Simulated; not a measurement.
# Si2LaNd2, r2SCAN: a self-consistent calculation at fixed positions

Program: an electronic-structure code (development build), plane waves with its own PAW datasets. The cell is a known structure type with other elements put in, at an estimated volume. It was generated, and needn't be a real material.

## Input

Lengths are in Å, energies in eV and positions fractional. Keys for the starting density, mixing and convergence are left out.

```yaml
crystal:
  lattice:
    - [0.0, 4.599741, 0.0]
    - [4.599741, 0.0, 0.0]
    - [2.29987, 2.29987, -5.644875]
  atoms:
    - { symbol: Si, position: [0.362, 0.362, 0.276] }
    - { symbol: Si, position: [0.638, 0.638, 0.724] }
    - { symbol: La, position: [0.0, 0.0, 0.0] }
    - { symbol: Nd, position: [0.75, 0.25, 0.5] }
    - { symbol: Nd, position: [0.25, 0.75, 0.5] }
kpoints:
  mp_grid: { grid: [4, 4, 3], shift: [0.5, 0.5, 0.5] }
magnetization:
  spin_polarized: false
scf:
  occupations: { method: fermi_dirac }
  lower_state_search: standard
hamiltonian:
  pseudopotentials: { kind: paw }
  xc: r2scan
basis:
  ecutwfc: 500
```

## Result

- Free energy: -22227.6614 eV per cell, -4445.5323 eV per atom (its zero depends on the PAW datasets)
- Energy extrapolated to zero smearing: -22227.3492 eV per cell
- Valence electrons: 47
- k-points at the start of the run: 24 (the crystal's symmetry wasn't imposed)
- Spin: not polarised

Electrons near each atom are the smooth valence density's integral over a sphere (radii in Å: Si 1.40, La 1.40, Nd 1.40). The spheres may overlap, only waves up to 11 Å⁻¹ are summed, and the values aren't ionic charges.

| Atom | Electrons |
|---|---|
| Si 1 | 3.62 |
| Si 2 | 3.62 |
| La 3 | 8.15 |
| Nd 4 | 11.98 |
| Nd 5 | 11.98 |

Long-wave Fourier components of the smooth valence density, as its integral over the cell times exp(-iG·r), in electrons:

| h k l | d, Å | Re | Im |
|---|---|---|---|
| 0 0 1 | 5.645 | -15.1 | 0.00 |
| 0 1 0 | 4.260 | 3.40 | -0.01 |
| 1 0 0 | 4.260 | 3.40 | -0.01 |
| 0 1 1 | 4.260 | 3.40 | -0.01 |
| 1 0 1 | 4.260 | 3.40 | -0.01 |
| 1 -1 0 | 3.252 | -7.10 | 0.00 |
| 1 1 1 | 3.252 | -7.11 | -0.02 |
| 0 1 -1 | 2.913 | 5.58 | 0.00 |
| 1 0 -1 | 2.913 | 5.58 | 0.00 |
| 0 1 2 | 2.913 | 5.58 | 0.00 |
| 1 0 2 | 2.913 | 5.58 | 0.00 |
| 0 0 2 | 2.822 | 13.8 | 0.00 |
| 1 1 0 | 2.818 | 15.1 | 0.02 |
| 1 -1 1 | 2.818 | 15.1 | 0.00 |

This state isn't known to be the ground state.
